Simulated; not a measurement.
# Ni4Si2O8, a composed functional: a self-consistent calculation at fixed positions

Program: an electronic-structure code (development build), plane waves with its own PAW datasets. The cell matches entry 9005819 of the Crystallography Open Database, at 0.961 times its volume per atom.

## Input

Lengths are in Å, energies in eV and positions fractional. Keys for the starting density, mixing and convergence are left out.

```yaml
crystal:
  lattice:
    - [0.0, 3.98353169, 3.98353169]
    - [3.98353169, 0.0, 3.98353169]
    - [3.98353169, 3.98353169, 0.0]
  atoms:
    - { symbol: Ni, position: [0.625, 0.625, 0.625] }
    - { symbol: Ni, position: [0.125, 0.625, 0.625] }
    - { symbol: Ni, position: [0.625, 0.625, 0.125] }
    - { symbol: Ni, position: [0.625, 0.125, 0.625] }
    - { symbol: Si, position: [0.0, 0.0, 0.0] }
    - { symbol: Si, position: [0.25, 0.25, 0.25] }
    - { symbol: O, position: [0.3687, 0.3687, 0.3687] }
    - { symbol: O, position: [0.3561, 0.8813, 0.8813] }
    - { symbol: O, position: [0.3687, 0.3687, 0.8939] }
    - { symbol: O, position: [0.8813, 0.3561, 0.8813] }
    - { symbol: O, position: [0.8939, 0.3687, 0.3687] }
    - { symbol: O, position: [0.8813, 0.8813, 0.8813] }
    - { symbol: O, position: [0.3687, 0.8939, 0.3687] }
    - { symbol: O, position: [0.8813, 0.8813, 0.3561] }
kpoints:
  mp_grid: { grid: [4, 4, 4], shift: [0.0, 0.0, 0.0] }
magnetization:
  spin_polarized: false
scf:
  occupations: { method: fermi_dirac }
  lower_state_search: "off"
hamiltonian:
  pseudopotentials: { kind: paw }
  xc: { exchange: pbe, correlation: lyp }
basis:
  ecutwfc: 420
```

## Result

- Free energy: -29177.8263 eV per cell, -2084.1305 eV per atom (its zero depends on the PAW datasets)
- Energy extrapolated to zero smearing: -29177.4947 eV per cell
- Valence electrons: 128
- k-points at the start of the run: 8
- Spin: not polarised

Electrons near each atom are the smooth valence density's integral over a sphere (radii in Å: Ni 1.38, Si 1.40, O 0.95). The spheres may overlap, only waves up to 11 Å⁻¹ are summed, and the values aren't ionic charges.

| Atom | Electrons |
|---|---|
| Ni 1 | 17.87 |
| Ni 2 | 17.87 |
| Ni 3 | 17.87 |
| Ni 4 | 17.87 |
| Si 5 | 7.10 |
| Si 6 | 7.10 |
| O 7 | 5.87 |
| O 8 | 5.87 |
| O 9 | 5.87 |
| O 10 | 5.87 |
| O 11 | 5.87 |
| O 12 | 5.87 |
| O 13 | 5.87 |
| O 14 | 5.87 |

Long-wave Fourier components of the smooth valence density, as its integral over the cell times exp(-iG·r), in electrons:

| h k l | d, Å | Re | Im |
|---|---|---|---|
| 0 1 0 | 4.600 | -18.2 | 18.2 |
| 1 0 0 | 4.600 | -18.2 | 18.2 |
| 0 0 1 | 4.600 | -18.2 | 18.2 |
| 1 1 1 | 4.600 | -18.2 | -18.2 |
| 1 -1 0 | 2.817 | 1.72 | 0.00 |
| 0 1 -1 | 2.817 | 1.72 | 0.00 |
| 1 0 -1 | 2.817 | 1.72 | 0.00 |
| 1 2 1 | 2.817 | 1.72 | 0.00 |
| 2 1 1 | 2.817 | 1.72 | 0.00 |
| 1 1 2 | 2.817 | 1.72 | 0.00 |
| 0 2 1 | 2.402 | 17.9 | 17.9 |
| 1 2 0 | 2.402 | 17.9 | 17.9 |
| 1 -1 1 | 2.402 | 17.9 | -17.9 |
| 1 -1 -1 | 2.402 | 17.9 | 17.9 |

This state isn't known to be the ground state.
